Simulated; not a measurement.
# Cs2Ag6S4, r2SCAN: a self-consistent calculation at fixed positions

Program: an electronic-structure code (development build), plane waves with its own PAW datasets. The cell is a known structure type with other elements put in, at an estimated volume. It was generated, and needn't be a real material.

## Input

Lengths are in Å, energies in eV and positions fractional. Keys for the starting density, mixing and convergence are left out.

```yaml
crystal:
  lattice:
    - [0.0, 4.416755, 0.0]
    - [8.3253, -2.208378, 0.0]
    - [3.478307, 0.0, -8.351983]
  atoms:
    - { symbol: Cs, position: [0.1369, 0.2738, 0.9542] }
    - { symbol: Cs, position: [0.8631, 0.7262, 0.0458] }
    - { symbol: Ag, position: [0.5903, 0.1806, 0.3615] }
    - { symbol: Ag, position: [0.4097, 0.8194, 0.6385] }
    - { symbol: S, position: [0.522, 0.044, 0.7704] }
    - { symbol: S, position: [0.478, 0.956, 0.2296] }
    - { symbol: Ag, position: [0.0566, 0.1132, 0.6005] }
    - { symbol: Ag, position: [0.9434, 0.8868, 0.3995] }
    - { symbol: S, position: [0.1945, 0.389, 0.3152] }
    - { symbol: S, position: [0.8055, 0.611, 0.6848] }
    - { symbol: Ag, position: [0.6891, 0.3782, 0.5585] }
    - { symbol: Ag, position: [0.3109, 0.6218, 0.4415] }
kpoints:
  mp_grid: { grid: [4, 3, 2], shift: [0.0, 0.5, 0.0] }
magnetization:
  spin_polarized: false
scf:
  occupations: { method: gaussian, width: 0.0189 }
  lower_state_search: "off"
hamiltonian:
  pseudopotentials: { kind: paw }
  xc: r2scan
basis:
  ecutwfc: 500
```

## Result

- Free energy: -60624.6534 eV per cell, -5052.0545 eV per atom (its zero depends on the PAW datasets)
- Energy extrapolated to zero smearing: -60624.6534 eV per cell
- Valence electrons: 156
- k-points at the start of the run: 14
- Spin: not polarised

Electrons near each atom are the smooth valence density's integral over a sphere (radii in Å: Cs 1.40, Ag 1.40, S 1.32). The spheres may overlap, only waves up to 11 Å⁻¹ are summed, and the values aren't ionic charges.

| Atom | Electrons |
|---|---|
| Cs 1 | 6.68 |
| Cs 2 | 6.68 |
| Ag 3 | 17.99 |
| Ag 4 | 17.99 |
| S 5 | 5.26 |
| S 6 | 5.26 |
| Ag 7 | 18.01 |
| Ag 8 | 18.01 |
| S 9 | 5.22 |
| S 10 | 5.22 |
| Ag 11 | 17.99 |
| Ag 12 | 17.99 |

Long-wave Fourier components of the smooth valence density, as its integral over the cell times exp(-iG·r), in electrons:

| h k l | d, Å | Re | Im |
|---|---|---|---|
| 0 0 1 | 8.352 | -73.8 | 0.00 |
| 0 1 0 | 7.685 | 16.2 | 0.00 |
| 0 1 1 | 7.201 | -6.26 | 0.00 |
| 0 1 -1 | 4.809 | -2.86 | 0.00 |
| 0 1 2 | 4.458 | -12.2 | 0.00 |
| 1 0 0 | 4.245 | -7.35 | 0.00 |
| 1 -1 0 | 4.245 | -7.35 | 0.00 |
| 0 0 2 | 4.176 | 21.4 | 0.00 |
| 0 2 1 | 4.149 | -1.15 | 0.00 |
| 1 -1 -1 | 3.958 | 10.5 | 0.00 |
| 1 0 1 | 3.958 | 10.5 | 0.00 |
| 0 2 0 | 3.843 | -14.1 | 0.00 |
| 1 0 -1 | 3.632 | 4.32 | 0.00 |
| 1 -1 1 | 3.632 | 4.32 | 0.00 |

This state isn't known to be the ground state.
